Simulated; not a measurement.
# O12Ir2, PBE: a self-consistent calculation at fixed positions

Program: an electronic-structure code (development build), plane waves with its own PAW datasets. The cell is a stack of two films. It was generated, and needn't be a real material.

## Input

Lengths are in Å, energies in eV and positions fractional. Keys for the starting density, mixing and convergence are left out.

```yaml
crystal:
  lattice:
    - [3.878792, -0.080657, -0.113552]
    - [-0.740482, -3.054938, 0.084323]
    - [-0.334992, -0.231227, 11.855012]
  atoms:
    - { symbol: O, position: [0.836007, 0.416712, 0.048785] }
    - { symbol: O, position: [0.80292, 0.446699, 0.286532] }
    - { symbol: O, position: [0.651095, 0.621313, 0.166743] }
    - { symbol: O, position: [0.612072, 0.581651, 0.406204] }
    - { symbol: O, position: [0.104672, 0.124843, 0.074209] }
    - { symbol: O, position: [0.134585, 0.11238, 0.327955] }
    - { symbol: O, position: [0.315951, 0.905551, 0.203578] }
    - { symbol: O, position: [0.311383, 0.909501, 0.44994] }
    - { symbol: Ir, position: [0.619186, 0.599942, 0.811764] }
    - { symbol: Ir, position: [0.137356, 0.047431, 0.577492] }
    - { symbol: O, position: [0.946214, 0.613766, 0.943447] }
    - { symbol: O, position: [0.809665, 0.071394, 0.723241] }
    - { symbol: O, position: [0.295746, 0.612066, 0.668984] }
    - { symbol: O, position: [0.402634, 0.099254, 0.892873] }
kpoints:
  mp_grid: { grid: [5, 6, 2], shift: [0.5, 0.5, 0.5] }
magnetization:
  spin_polarized: true
scf:
  occupations: { method: fermi_dirac }
  lower_state_search: standard
hamiltonian:
  pseudopotentials: { kind: paw }
  xc: pbe
basis:
  ecutwfc: 420
```

## Result

- Free energy: -30635.8262 eV per cell, -2188.2733 eV per atom (its zero depends on the PAW datasets)
- Energy extrapolated to zero smearing: -30635.6768 eV per cell
- Valence electrons: 106
- k-points at the start of the run: 30
- Spin: collinear
- Total spin moment of the cell: about 2.5 μB

Electrons near each atom are the smooth valence density's integral over a sphere (radii in Å: O 0.95, Ir 1.40). The spheres may overlap, only waves up to 11 Å⁻¹ are summed, and the values aren't ionic charges. The spin moments are the program's own, from other spheres that don't overlap.

| Atom | Electrons | Spin moment, μB |
|---|---|---|
| O 1 | 5.62 | 0.13 |
| O 2 | 5.29 | 0.20 |
| O 3 | 5.31 | 0.19 |
| O 4 | 5.27 | 0.35 |
| O 5 | 5.36 | 0.40 |
| O 6 | 5.25 | 0.37 |
| O 7 | 5.21 | 0.40 |
| O 8 | 5.57 | 0.02 |
| Ir 9 | 16.62 | 0.00 |
| Ir 10 | 16.30 | -0.01 |
| O 11 | 5.71 | 0.02 |
| O 12 | 5.71 | -0.01 |
| O 13 | 5.73 | 0.01 |
| O 14 | 5.58 | 0.01 |

Long-wave Fourier components of the smooth valence density, as its integral over the cell times exp(-iG·r), in electrons:

| h k l | d, Å | Re | Im |
|---|---|---|---|
| 0 0 1 | 11.833 | -1.09 | 8.26 |
| 0 0 2 | 5.916 | -5.92 | 0.62 |
| 0 0 3 | 3.944 | -3.57 | 1.46 |
| 1 0 0 | 3.786 | 0.64 | -2.12 |
| 1 0 -1 | 3.656 | 0.06 | 20.0 |
| 1 0 1 | 3.557 | -3.24 | 10.8 |
| 1 0 -2 | 3.259 | 22.6 | 1.41 |
| 1 0 2 | 3.123 | 0.98 | -24.3 |
| 0 1 0 | 3.068 | 1.51 | 4.61 |
| 0 1 1 | 3.000 | -15.7 | -0.51 |
| 0 0 4 | 2.958 | -6.32 | -6.62 |
| 0 1 -1 | 2.940 | -9.51 | -0.78 |
| 1 0 -3 | 2.797 | 4.20 | -9.35 |
| 0 1 2 | 2.770 | 3.58 | -14.5 |

This state isn't known to be the ground state.
